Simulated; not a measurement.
# Pr2C2, PBE: a self-consistent calculation at fixed positions

Program: an electronic-structure code (development build), plane waves with its own PAW datasets. The cell is a known structure type with other elements put in, at an estimated volume. It was generated, and needn't be a real material.

## Input

Lengths are in Å, energies in eV and positions fractional. Keys for the starting density, mixing and convergence are left out.

```yaml
crystal:
  lattice:
    - [3.38292546, 5.85939805, 0.0]
    - [-1.69146273, 2.92969902, 0.0]
    - [0.0, 0.0, 3.30207222]
  atoms:
    - { symbol: Pr, position: [0.0, 0.0, 0.0] }
    - { symbol: Pr, position: [0.5, 0.0, 0.0] }
    - { symbol: C, position: [0.333335, 0.66666, 0.5] }
    - { symbol: C, position: [0.833335, 0.66666, 0.5] }
kpoints:
  mp_grid: { grid: [3, 6, 5], shift: [0.5, 0.0, 0.0] }
magnetization:
  spin_polarized: true
scf:
  occupations: { method: fermi_dirac }
hamiltonian:
  pseudopotentials: { kind: paw }
  xc: pbe
basis:
  ecutwfc: 420
```

## Result

- Free energy: -14369.8371 eV per cell, -3592.4593 eV per atom (its zero depends on the PAW datasets)
- Energy extrapolated to zero smearing: -14369.6748 eV per cell
- Valence electrons: 34
- k-points at the start of the run: 46 (the crystal's symmetry wasn't imposed)
- Spin: collinear
- Total spin moment of the cell: about 0.0 μB

Electrons near each atom are the smooth valence density's integral over a sphere (radii in Å: Pr 1.40, C 1.06). The spheres may overlap, only waves up to 11 Å⁻¹ are summed, and the values aren't ionic charges. The spin moments are the program's own, from other spheres that don't overlap.

| Atom | Electrons | Spin moment, μB |
|---|---|---|
| Pr 1 | 10.65 | -1.47 |
| Pr 2 | 10.65 | 1.47 |
| C 3 | 3.62 | -0.07 |
| C 4 | 3.62 | 0.07 |

Long-wave Fourier components of the smooth valence density, as its integral over the cell times exp(-iG·r), in electrons:

| h k l | d, Å | Re | Im |
|---|---|---|---|
| 0 0 1 | 3.302 | 7.28 | 0.00 |
| 2 0 0 | 2.930 | 8.48 | 4.22 |
| 0 1 0 | 2.930 | 8.47 | 4.22 |
| 2 1 0 | 2.930 | 8.47 | -4.22 |
| 2 0 1 | 2.192 | 7.64 | -2.32 |
| 2 0 -1 | 2.192 | 7.64 | -2.32 |
| 0 1 1 | 2.192 | 7.64 | -2.32 |
| 0 1 -1 | 2.192 | 7.64 | -2.32 |
| 2 1 1 | 2.192 | 7.64 | 2.32 |
| 2 1 -1 | 2.192 | 7.64 | 2.32 |
| 2 -1 0 | 1.692 | 3.68 | 0.00 |
| 4 1 0 | 1.692 | 3.68 | 0.00 |
| 2 2 0 | 1.692 | 3.69 | 0.00 |
| 0 0 2 | 1.651 | 3.22 | 0.00 |

This state isn't known to be the ground state. An open f shell has many self-consistent states, and a run often ends in a higher one.
